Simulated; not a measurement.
# Ag2As4Ce2, PBE: a self-consistent calculation at fixed positions

Program: an electronic-structure code (development build), plane waves with its own PAW datasets. The cell is strained, with displaced atoms. It was generated, and needn't be a real material.

## Input

Lengths are in Å, energies in eV and positions fractional. Keys for the starting density, mixing and convergence are left out.

```yaml
crystal:
  lattice:
    - [3.898103, 0.006357, -0.002701]
    - [0.006357, 4.098677, -0.009848]
    - [-0.006973, -0.025423, 9.761914]
  atoms:
    - { symbol: Ag, position: [0.723497, 0.268214, 0.0086] }
    - { symbol: Ag, position: [0.23946, 0.746212, 0.003222] }
    - { symbol: As, position: [0.239082, 0.246632, 0.172128] }
    - { symbol: As, position: [0.729735, 0.767621, 0.832291] }
    - { symbol: Ce, position: [0.245432, 0.242844, 0.737301], spin: 1.0 }
    - { symbol: Ce, position: [0.757409, 0.764219, 0.261723], spin: -1.0 }
    - { symbol: As, position: [0.765869, 0.234749, 0.505614] }
    - { symbol: As, position: [0.230296, 0.730091, 0.504131] }
kpoints:
  mp_grid: { grid: [5, 5, 2], shift: [0.0, 0.0, 0.5] }
magnetization:
  spin_polarized: true
scf:
  occupations: { method: fermi_dirac }
hamiltonian:
  pseudopotentials: { kind: paw }
  xc: pbe
basis:
  ecutwfc: 420
```

## Result

- Free energy: -47762.1932 eV per cell, -5970.2741 eV per atom (its zero depends on the PAW datasets)
- Energy extrapolated to zero smearing: -47762.0385 eV per cell
- Valence electrons: 122
- k-points at the start of the run: 25
- Spin: collinear
- Total spin moment of the cell: about -0.1 μB

Electrons near each atom are the smooth valence density's integral over a sphere (radii in Å: Ag 1.40, As 1.40, Ce 1.40). The spheres may overlap, only waves up to 11 Å⁻¹ are summed, and the values aren't ionic charges. The spin moments are the program's own, from other spheres that don't overlap.

| Atom | Electrons | Spin moment, μB |
|---|---|---|
| Ag 1 | 18.42 | 0.00 |
| Ag 2 | 18.41 | 0.00 |
| As 3 | 14.41 | 0.01 |
| As 4 | 14.35 | -0.01 |
| Ce 5 | 9.44 | 0.37 |
| Ce 6 | 9.43 | -0.43 |
| As 7 | 14.04 | 0.00 |
| As 8 | 14.04 | 0.00 |

Long-wave Fourier components of the smooth valence density, as its integral over the cell times exp(-iG·r), in electrons:

| h k l | d, Å | Re | Im |
|---|---|---|---|
| 0 0 1 | 9.762 | 19.8 | -0.67 |
| 0 0 2 | 4.881 | 27.7 | -3.66 |
| 0 1 0 | 4.099 | 0.10 | -0.04 |
| 1 0 0 | 3.898 | 0.94 | -0.22 |
| 0 1 -1 | 3.786 | 6.86 | -0.27 |
| 0 1 1 | 3.772 | -8.86 | 1.15 |
| 1 0 -1 | 3.622 | 2.99 | 1.95 |
| 1 0 1 | 3.618 | -11.6 | -1.79 |
| 0 0 3 | 3.254 | -13.3 | -0.13 |
| 0 1 -2 | 3.147 | 16.6 | -0.37 |
| 0 1 2 | 3.131 | -23.5 | 1.66 |
| 1 0 -2 | 3.048 | 18.4 | 1.94 |
| 1 0 2 | 3.044 | -16.6 | -1.33 |
| 1 1 0 | 2.829 | 15.7 | 3.30 |

This state isn't known to be the ground state. An open f shell has many self-consistent states, and a run often ends in a higher one.
